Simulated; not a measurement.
# Li2Br4Rb2, PBE: a self-consistent calculation at fixed positions

Program: an electronic-structure code (development build), plane waves with its own PAW datasets. The cell is disordered. It was generated, and needn't be a real material.

## Input

Lengths are in Å, energies in eV and positions fractional. Keys for the starting density, mixing and convergence are left out.

```yaml
crystal:
  lattice:
    - [6.57997, 0.486253, 0.144144]
    - [-0.034496, 7.027558, 0.573645]
    - [-0.485534, 0.242677, 5.673836]
  atoms:
    - { symbol: Li, position: [0.462423, 0.468767, 0.596758] }
    - { symbol: Li, position: [0.052314, 0.642727, 0.575101] }
    - { symbol: Br, position: [0.558441, 0.858745, 0.470937] }
    - { symbol: Br, position: [0.236141, 0.762681, 0.125096] }
    - { symbol: Br, position: [0.833809, 0.08208, 0.941061] }
    - { symbol: Br, position: [0.204583, 0.993705, 0.659346] }
    - { symbol: Rb, position: [0.760614, 0.593182, 0.064199] }
    - { symbol: Rb, position: [0.290033, 0.245924, 0.123445] }
kpoints:
  mp_grid: { grid: [3, 3, 3], shift: [0.0, 0.0, 0.5] }
magnetization:
  spin_polarized: false
scf:
  occupations: { method: fermi_dirac }
  lower_state_search: "off"
hamiltonian:
  pseudopotentials: { kind: paw }
  xc: pbe
basis:
  ecutwfc: 420
```

## Result

- Free energy: -18082.0414 eV per cell, -2260.2552 eV per atom (its zero depends on the PAW datasets)
- Energy extrapolated to zero smearing: -18081.9880 eV per cell
- Valence electrons: 52
- k-points at the start of the run: 14
- Spin: not polarised

Electrons near each atom are the smooth valence density's integral over a sphere (radii in Å: Li 1.40, Br 1.40, Rb 1.40). The spheres may overlap, only waves up to 11 Å⁻¹ are summed, and the values aren't ionic charges.

| Atom | Electrons |
|---|---|
| Li 1 | 2.25 |
| Li 2 | 2.30 |
| Br 3 | 6.05 |
| Br 4 | 6.05 |
| Br 5 | 6.02 |
| Br 6 | 6.07 |
| Rb 7 | 7.46 |
| Rb 8 | 7.46 |

Long-wave Fourier components of the smooth valence density, as its integral over the cell times exp(-iG·r), in electrons:

| h k l | d, Å | Re | Im |
|---|---|---|---|
| 0 1 0 | 6.975 | 5.88 | 6.16 |
| 1 0 0 | 6.567 | -1.67 | -5.39 |
| 0 0 1 | 5.642 | 7.90 | -3.40 |
| 1 1 0 | 4.981 | -2.03 | -5.44 |
| 0 1 1 | 4.692 | -1.73 | -0.17 |
| 1 -1 0 | 4.604 | 4.18 | -3.73 |
| 1 0 -1 | 4.435 | 7.20 | 0.61 |
| 1 0 1 | 4.140 | 3.20 | 6.41 |
| 0 1 -1 | 4.134 | -4.16 | -9.38 |
| 1 -1 -1 | 3.826 | 3.93 | -2.44 |
| 1 1 1 | 3.809 | 1.56 | 6.48 |
| 1 1 -1 | 3.663 | 1.12 | -4.91 |
| 0 2 0 | 3.488 | -0.78 | -5.03 |
| 1 -1 1 | 3.354 | 3.03 | -3.03 |

This state isn't known to be the ground state.
